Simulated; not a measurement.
# Al8C6, r2SCAN: a self-consistent calculation at fixed positions

Program: an electronic-structure code (development build), plane waves with its own PAW datasets. The cell is a slab in vacuum. It was generated, and needn't be a real material.

## Input

Lengths are in Å, energies in eV and positions fractional. Keys for the starting density, mixing and convergence are left out.

```yaml
crystal:
  lattice:
    - [3.336736, 0.0, 0.0]
    - [-1.524464, 2.805324, 0.0]
    - [0.0, 0.0, 31.40323014]
  atoms:
    - { symbol: Al, position: [0.392682, 0.597926, 0.32927863] }
    - { symbol: Al, position: [0.666133, 0.271245, 0.59076872] }
    - { symbol: C, position: [0.372759, 0.597064, 0.38895399] }
    - { symbol: C, position: [0.639149, 0.267729, 0.64877859] }
    - { symbol: Al, position: [0.033201, 0.930671, 0.40003513] }
    - { symbol: Al, position: [0.292227, 0.606287, 0.66038985] }
    - { symbol: Al, position: [0.739532, 0.255732, 0.27067279] }
    - { symbol: Al, position: [0.996695, 0.932084, 0.5304231] }
    - { symbol: C, position: [0.015019, 0.927475, 0.46964781] }
    - { symbol: C, position: [0.287175, 0.600413, 0.72932721] }
    - { symbol: C, position: [0.05217, 0.922612, 0.29952578] }
    - { symbol: C, position: [0.318702, 0.591069, 0.55944576] }
    - { symbol: Al, position: [0.356327, 0.607585, 0.45731396] }
    - { symbol: Al, position: [0.623798, 0.262677, 0.71775647] }
kpoints:
  mp_grid: { grid: [6, 6, 1], shift: [0.0, 0.5, 0.0] }
magnetization:
  spin_polarized: false
scf:
  occupations: { method: fermi_dirac, width: 0.0622 }
  lower_state_search: "off"
hamiltonian:
  pseudopotentials: { kind: paw }
  xc: r2scan
efield:
  axis: 3
  dipole_correction: true
basis:
  ecutwfc: 500
```

## Result

- Free energy: -5831.2971 eV per cell, -416.5212 eV per atom (its zero depends on the PAW datasets)
- Energy extrapolated to zero smearing: -5831.2467 eV per cell
- Valence electrons: 48
- k-points at the start of the run: 18
- Spin: not polarised

Electrons near each atom are the smooth valence density's integral over a sphere (radii in Å: Al 1.40, C 1.06). The spheres may overlap, only waves up to 11 Å⁻¹ are summed, and the values aren't ionic charges.

| Atom | Electrons |
|---|---|
| Al 1 | 2.91 |
| Al 2 | 2.93 |
| C 3 | 4.25 |
| C 4 | 4.25 |
| Al 5 | 3.22 |
| Al 6 | 3.24 |
| Al 7 | 2.37 |
| Al 8 | 2.86 |
| C 9 | 4.22 |
| C 10 | 3.89 |
| C 11 | 4.00 |
| C 12 | 4.00 |
| Al 13 | 3.21 |
| Al 14 | 3.10 |

Long-wave Fourier components of the smooth valence density, as its integral over the cell times exp(-iG·r), in electrons:

| h k l | d, Å | Re | Im |
|---|---|---|---|
| 0 0 1 | 31.403 | -29.3 | 1.02 |
| 0 0 2 | 15.702 | -1.89 | 0.15 |
| 0 0 3 | 10.468 | 9.99 | -1.70 |
| 0 0 4 | 7.851 | 1.36 | 1.04 |
| 0 0 5 | 6.281 | -5.68 | 0.24 |
| 0 0 6 | 5.234 | -1.92 | 0.40 |
| 0 0 7 | 4.486 | 5.81 | -0.77 |
| 0 0 8 | 3.925 | -0.99 | -1.69 |
| 0 0 9 | 3.489 | -2.07 | 2.65 |
| 0 0 10 | 3.140 | -1.82 | 3.10 |
| 1 0 0 | 2.932 | -0.56 | -5.73 |
| 1 0 1 | 2.919 | -0.39 | -0.57 |
| 1 0 -1 | 2.919 | 0.65 | 7.61 |
| 1 0 2 | 2.882 | 3.61 | 2.89 |

This state isn't known to be the ground state.
